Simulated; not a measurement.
# Ag2Te4Mo2, a composed functional: a self-consistent calculation at fixed positions

Program: an electronic-structure code (development build), plane waves with its own PAW datasets. The cell is a known structure type with other elements put in, at an estimated volume. It was generated, and needn't be a real material.

## Input

Lengths are in Å, energies in eV and positions fractional. Keys for the starting density, mixing and convergence are left out.

```yaml
crystal:
  lattice:
    - [0.0, 6.339307, 0.0]
    - [6.339307, 0.0, 0.0]
    - [3.169653, 3.169653, -6.018712]
  atoms:
    - { symbol: Ag, position: [0.0, 0.0, 0.0] }
    - { symbol: Ag, position: [0.75, 0.25, 0.5] }
    - { symbol: Te, position: [0.375, 0.385, 0.75] }
    - { symbol: Te, position: [0.615, 0.125, 0.25] }
    - { symbol: Te, position: [0.875, 0.865, 0.75] }
    - { symbol: Te, position: [0.135, 0.625, 0.25] }
    - { symbol: Mo, position: [0.5, 0.5, 0.0] }
    - { symbol: Mo, position: [0.25, 0.75, 0.5] }
kpoints:
  mp_grid: { grid: [3, 3, 3], shift: [0.0, 0.0, 0.5] }
magnetization:
  spin_polarized: false
scf:
  occupations: { method: fermi_dirac }
  lower_state_search: "off"
hamiltonian:
  pseudopotentials: { kind: paw }
  xc: { exchange: { pbe: 0.75, rpw86: 0.25 }, correlation: lda }
basis:
  ecutwfc: 420
```

## Result

- Free energy: -53543.9651 eV per cell, -6692.9956 eV per atom (its zero depends on the PAW datasets)
- Energy extrapolated to zero smearing: -53543.8081 eV per cell
- Valence electrons: 130
- k-points at the start of the run: 6
- Spin: not polarised

Electrons near each atom are the smooth valence density's integral over a sphere (radii in Å: Ag 1.40, Te 1.40, Mo 1.40). The spheres may overlap, only waves up to 11 Å⁻¹ are summed, and the values aren't ionic charges.

| Atom | Electrons |
|---|---|
| Ag 1 | 18.13 |
| Ag 2 | 18.13 |
| Te 3 | 14.28 |
| Te 4 | 14.28 |
| Te 5 | 14.28 |
| Te 6 | 14.28 |
| Mo 7 | 12.60 |
| Mo 8 | 12.60 |

Long-wave Fourier components of the smooth valence density, as its integral over the cell times exp(-iG·r), in electrons:

| h k l | d, Å | Re | Im |
|---|---|---|---|
| 0 1 1 | 5.609 | 3.92 | 3.92 |
| 1 0 1 | 5.609 | 3.92 | -3.92 |
| 0 1 0 | 5.609 | 3.92 | -3.92 |
| 1 0 0 | 5.609 | 3.92 | 3.92 |
| 1 1 0 | 3.595 | 46.5 | 43.3 |
| 1 1 2 | 3.595 | 46.5 | -43.3 |
| 1 -1 1 | 3.595 | 46.5 | 43.3 |
| 1 -1 -1 | 3.595 | 46.5 | -43.3 |
| 0 1 2 | 3.390 | 5.95 | -5.95 |
| 0 1 -1 | 3.390 | 5.95 | 5.95 |
| 1 0 2 | 3.390 | 5.95 | 5.95 |
| 1 0 -1 | 3.390 | 5.95 | -5.95 |
| 0 2 1 | 3.170 | 3.40 | 0.00 |
| 2 0 1 | 3.170 | 3.40 | 0.00 |

This state isn't known to be the ground state.
